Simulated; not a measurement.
# GeSe4Cu2Hg, RPBE: a self-consistent calculation at fixed positions

Program: an electronic-structure code (development build), plane waves with its own PAW datasets. The cell is a known structure type with other elements put in, then strained and with its atoms displaced. It was generated, and needn't be a real material.

## Input

Lengths are in Å, energies in eV and positions fractional. Keys for the starting density, mixing and convergence are left out.

```yaml
crystal:
  lattice:
    - [0.055708, 5.641189, -0.03193]
    - [5.437052, 0.055708, -0.046012]
    - [2.791445, 2.879721, -5.63025]
  atoms:
    - { symbol: Ge, position: [0.53212, 0.51635, 0.000563] }
    - { symbol: Se, position: [0.394803, 0.423318, 0.74456] }
    - { symbol: Se, position: [0.575058, 0.091081, 0.304647] }
    - { symbol: Se, position: [0.908573, 0.901588, 0.714491] }
    - { symbol: Se, position: [0.15494, 0.617461, 0.286817] }
    - { symbol: Cu, position: [0.761548, 0.241525, 0.488218] }
    - { symbol: Cu, position: [0.268683, 0.780153, 0.484652] }
    - { symbol: Hg, position: [0.038814, 0.96574, 0.00084] }
kpoints:
  mp_grid: { grid: [4, 4, 3], shift: [0.0, 0.5, 0.0] }
magnetization:
  spin_polarized: true
  magnetic_field: 83.64
scf:
  occupations: { method: fermi_dirac, width: 0.0927 }
hamiltonian:
  pseudopotentials: { kind: paw }
  xc: rpbe
basis:
  ecutwfc: 420
```

## Result

- Free energy: -53289.7224 eV per cell, -6661.2153 eV per atom (its zero depends on the PAW datasets)
- Energy extrapolated to zero smearing: -53289.7157 eV per cell
- Valence electrons: 136
- k-points at the start of the run: 24
- Spin: collinear, with every site's spin moment under 0.01 μB

Electrons near each atom are the smooth valence density's integral over a sphere (radii in Å: Ge 1.40, Se 1.40, Cu 1.40, Hg 1.40). The spheres may overlap, only waves up to 11 Å⁻¹ are summed, and the values aren't ionic charges.

| Atom | Electrons |
|---|---|
| Ge 1 | 12.94 |
| Se 2 | 15.14 |
| Se 3 | 15.52 |
| Se 4 | 15.28 |
| Se 5 | 15.35 |
| Cu 6 | 18.67 |
| Cu 7 | 19.49 |
| Hg 8 | 18.72 |

Long-wave Fourier components of the smooth valence density, as its integral over the cell times exp(-iG·r), in electrons:

| h k l | d, Å | Re | Im |
|---|---|---|---|
| 0 0 1 | 5.590 | -16.9 | -2.27 |
| 1 0 1 | 5.058 | 1.05 | 1.83 |
| 1 0 0 | 5.013 | -0.12 | -7.61 |
| 0 1 1 | 4.920 | -2.35 | 1.23 |
| 0 1 0 | 4.857 | 8.87 | 7.73 |
| 1 1 1 | 3.954 | -6.49 | 3.19 |
| 1 -1 0 | 3.875 | -7.69 | -3.45 |
| 1 1 2 | 3.258 | 41.2 | -46.2 |
| 1 1 0 | 3.199 | 56.6 | 33.7 |
| 1 -1 -1 | 3.191 | 54.7 | -53.6 |
| 1 -1 1 | 3.179 | 54.6 | 38.0 |
| 1 0 2 | 3.125 | 8.43 | -2.45 |
| 0 1 2 | 3.098 | 10.5 | 0.27 |
| 1 0 -1 | 3.094 | 7.33 | -5.58 |

This state isn't known to be the ground state.
